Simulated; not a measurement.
# Te4Na8, a composed functional: a self-consistent calculation at fixed positions

Program: an electronic-structure code (development build), plane waves with its own PAW datasets. The cell is a known structure type with other elements put in, at an estimated volume, with no exact symmetry. It was generated, and needn't be a real material.

## Input

Lengths are in Å, energies in eV and positions fractional. Keys for the starting density, mixing and convergence are left out.

```yaml
crystal:
  lattice:
    - [7.03704471, 0.04097644, 0.00914401]
    - [0.02517144, 4.2809341, 0.01236882]
    - [0.01094061, 0.02409147, 8.35787271]
  atoms:
    - { symbol: Te, position: [0.235969, 0.235592, 0.897037] }
    - { symbol: Te, position: [0.251857, 0.7875, 0.389751] }
    - { symbol: Te, position: [0.760011, 0.257445, 0.601691] }
    - { symbol: Te, position: [0.745291, 0.713305, 0.111814] }
    - { symbol: Na, position: [0.145185, 0.250964, 0.576758] }
    - { symbol: Na, position: [0.369584, 0.762863, 0.079262] }
    - { symbol: Na, position: [0.640106, 0.246563, 0.922438] }
    - { symbol: Na, position: [0.843431, 0.733628, 0.433024] }
    - { symbol: Na, position: [0.016963, 0.253796, 0.186924] }
    - { symbol: Na, position: [0.478635, 0.742756, 0.678299] }
    - { symbol: Na, position: [0.516969, 0.210491, 0.317692] }
    - { symbol: Na, position: [0.981724, 0.734618, 0.814363] }
kpoints:
  mp_grid: { grid: [3, 4, 2], shift: [0.5, 0.5, 0.5] }
magnetization:
  spin_polarized: false
scf:
  occupations: { method: fermi_dirac }
  lower_state_search: "off"
hamiltonian:
  pseudopotentials: { kind: paw }
  xc:
    exchange: { pbe: { weight: 1.0, kappa: 1.163, mu: 0.1713 } }
    correlation: pbesol
basis:
  ecutwfc: 420
```

## Result

- Free energy: -39672.4298 eV per cell, -3306.0358 eV per atom (its zero depends on the PAW datasets)
- Energy extrapolated to zero smearing: -39672.4298 eV per cell
- Valence electrons: 136
- k-points at the start of the run: 12
- Spin: not polarised

Electrons near each atom are the smooth valence density's integral over a sphere (radii in Å: Te 1.40, Na 1.40). The spheres may overlap, only waves up to 11 Å⁻¹ are summed, and the values aren't ionic charges.

| Atom | Electrons |
|---|---|
| Te 1 | 14.39 |
| Te 2 | 14.40 |
| Te 3 | 14.42 |
| Te 4 | 14.40 |
| Na 5 | 8.64 |
| Na 6 | 8.64 |
| Na 7 | 8.57 |
| Na 8 | 8.66 |
| Na 9 | 8.41 |
| Na 10 | 8.37 |
| Na 11 | 8.44 |
| Na 12 | 8.41 |

Long-wave Fourier components of the smooth valence density, as its integral over the cell times exp(-iG·r), in electrons:

| h k l | d, Å | Re | Im |
|---|---|---|---|
| 0 0 1 | 8.358 | -1.05 | -1.02 |
| 1 0 0 | 7.037 | 0.34 | 0.53 |
| 1 0 1 | 5.390 | -4.35 | 1.48 |
| 1 0 -1 | 5.376 | -4.87 | -3.20 |
| 0 1 0 | 4.281 | 1.15 | -0.47 |
| 0 0 2 | 4.179 | 8.59 | -0.81 |
| 0 1 1 | 3.819 | 12.5 | -2.43 |
| 0 1 -1 | 3.801 | -17.2 | 1.64 |
| 1 1 0 | 3.676 | -3.79 | -10.5 |
| 1 -1 0 | 3.638 | -2.41 | -4.28 |
| 1 0 2 | 3.597 | 21.8 | 1.45 |
| 1 0 -2 | 3.589 | -22.7 | 0.58 |
| 2 0 0 | 3.518 | -21.7 | -0.65 |
| 1 1 1 | 3.373 | -16.9 | 1.53 |

This state isn't known to be the ground state.
